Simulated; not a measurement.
# Rb4Sb5, a composed functional: a self-consistent calculation at fixed positions

Program: an electronic-structure code (development build), plane waves with its own PAW datasets. The cell is a crystal's, with a point defect. It was generated, and needn't be a real material.

## Input

Lengths are in Å, energies in eV and positions fractional. Keys for the starting density, mixing and convergence are left out.

```yaml
crystal:
  lattice:
    - [-5.226867, 0.001263, 5.013661]
    - [5.161164, -0.021985, 4.943357]
    - [-0.050489, 7.78554, 4.961686]
  atoms:
    - { symbol: Rb, position: [0.696517, 0.281507, 0.042966] }
    - { symbol: Rb, position: [0.229992, 0.733468, 0.995755] }
    - { symbol: Rb, position: [0.754695, 0.22356, 0.533689] }
    - { symbol: Rb, position: [0.220708, 0.686179, 0.572091] }
    - { symbol: Sb, position: [0.281493, 0.289127, 0.869617] }
    - { symbol: Sb, position: [0.908628, 0.908437, 0.842074] }
    - { symbol: Sb, position: [0.699756, 0.718872, 0.183037] }
    - { symbol: Sb, position: [0.893174, 0.877849, 0.310715] }
    - { symbol: Sb, position: [0.181928, 0.180813, 0.678225] }
kpoints:
  mp_grid: { grid: [2, 2, 1], shift: [0, 0, 0] }
magnetization:
  spin_polarized: false
scf:
  occupations: { method: fermi_dirac, width: 0.083 }
hamiltonian:
  pseudopotentials: { kind: paw }
  xc:
    exchange: hjs_pbesol
    correlation: pbesol
    exx: { coeff: 0.213, omega: 0.244 }
basis:
  ecutwfc: 420
```

## Result

The hybrid ran on the mesh above. Its free energy and density were then corrected to a 3×3×3 mesh, by adding the change that a PBEsol run showed between the two meshes.

- Free energy: -45070.3045 eV per cell, -5007.8116 eV per atom (its zero depends on the PAW datasets)
- Valence electrons: 111
- k-points at the start of the run: 4
- Spin: not polarised

Electrons near each atom are the smooth valence density's integral over a sphere (radii in Å: Rb 1.40, Sb 1.40). The spheres may overlap, only waves up to 11 Å⁻¹ are summed, and the values aren't ionic charges.

| Atom | Electrons |
|---|---|
| Rb 1 | 7.45 |
| Rb 2 | 7.49 |
| Rb 3 | 7.46 |
| Rb 4 | 7.48 |
| Sb 5 | 13.24 |
| Sb 6 | 13.49 |
| Sb 7 | 13.21 |
| Sb 8 | 13.13 |
| Sb 9 | 13.55 |

Long-wave Fourier components of the smooth valence density, as its integral over the cell times exp(-iG·r), in electrons:

| h k l | d, Å | Re | Im |
|---|---|---|---|
| 0 0 1 | 7.796 | 12.1 | 11.8 |
| 1 0 1 | 6.564 | 30.6 | 8.60 |
| 1 0 0 | 6.564 | 20.3 | 2.81 |
| 0 1 0 | 6.507 | 16.6 | 4.27 |
| 0 1 1 | 6.477 | 27.1 | 8.19 |
| 1 -1 0 | 5.194 | 36.2 | -0.04 |
| 1 1 1 | 4.978 | -5.63 | 4.16 |
| 1 -1 1 | 4.331 | 7.64 | 0.88 |
| 1 -1 -1 | 4.313 | 11.0 | -8.78 |
| 1 0 2 | 4.221 | -8.98 | 4.64 |
| 1 0 -1 | 4.221 | -36.5 | -5.54 |
| 0 1 -1 | 4.214 | -29.7 | -1.09 |
| 1 1 0 | 4.204 | 0.80 | 18.4 |
| 0 1 2 | 4.190 | -14.1 | 1.78 |

This state isn't known to be the ground state.
